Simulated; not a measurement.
# Na2N4P2, PBE: a self-consistent calculation at fixed positions

Program: an electronic-structure code (development build), plane waves with its own PAW datasets. The cell is strained, with displaced atoms. It was generated, and needn't be a real material.

## Input

Lengths are in Å, energies in eV and positions fractional. Keys for the starting density, mixing and convergence are left out.

```yaml
crystal:
  lattice:
    - [-2.6046, 2.48564, 3.615241]
    - [2.486269, -2.402293, 3.471497]
    - [2.685595, 2.483289, -3.555836]
  atoms:
    - { symbol: Na, position: [0.5053, 0.454268, 0.004919] }
    - { symbol: Na, position: [0.22268, 0.741656, 0.465065] }
    - { symbol: "N", position: [0.382627, 0.270954, 0.38029] }
    - { symbol: "N", position: [0.739827, 0.155876, 0.113575] }
    - { symbol: "N", position: [0.887829, 0.035995, 0.659201] }
    - { symbol: "N", position: [0.000246, 0.634907, 0.893492] }
    - { symbol: P, position: [0.995818, 0.99542, 0.004807] }
    - { symbol: P, position: [0.764091, 0.274708, 0.512455] }
kpoints:
  mp_grid: { grid: [5, 5, 5], shift: [0.0, 0.0, 0.0] }
magnetization:
  spin_polarized: false
scf:
  occupations: { method: fermi_dirac }
  lower_state_search: "off"
hamiltonian:
  pseudopotentials: { kind: paw }
  xc: pbe
basis:
  ecutwfc: 420
```

## Result

- Free energy: -6023.8632 eV per cell, -752.9829 eV per atom (its zero depends on the PAW datasets)
- Energy extrapolated to zero smearing: -6023.8632 eV per cell
- Valence electrons: 48
- k-points at the start of the run: 63
- Spin: not polarised

Electrons near each atom are the smooth valence density's integral over a sphere (radii in Å: Na 1.40, N 1.02, P 1.39). The spheres may overlap, only waves up to 11 Å⁻¹ are summed, and the values aren't ionic charges.

| Atom | Electrons |
|---|---|
| Na 1 | 8.64 |
| Na 2 | 8.46 |
| N 3 | 5.18 |
| N 4 | 5.14 |
| N 5 | 5.32 |
| N 6 | 5.38 |
| P 7 | 7.24 |
| P 8 | 7.20 |

Long-wave Fourier components of the smooth valence density, as the integral over the cell of the density times exp(-iG·r), in electrons:

| h k l | d, Å | Re | Im |
|---|---|---|---|
| 1 0 -1 | 4.243 | 0.74 | 1.05 |
| 1 0 0 | 4.114 | 0.67 | -0.35 |
| 0 1 0 | 4.109 | -2.21 | -2.67 |
| 0 1 -1 | 4.020 | -1.50 | -4.17 |
| 0 0 1 | 3.640 | 1.24 | -1.17 |
| 1 1 -1 | 3.541 | -0.64 | 2.38 |
| 1 -1 0 | 3.524 | -0.95 | -3.57 |
| 1 -1 -1 | 2.584 | 8.82 | -3.24 |
| 2 0 -1 | 2.550 | 14.7 | -7.71 |
| 1 1 -2 | 2.546 | 14.1 | 9.58 |
| 1 1 0 | 2.531 | 15.2 | 10.8 |
| 1 -1 1 | 2.483 | 6.37 | -0.25 |
| 0 2 -1 | 2.449 | 10.6 | -6.07 |
| 1 0 -2 | 2.220 | -12.7 | -4.49 |

This state isn't known to be the ground state.
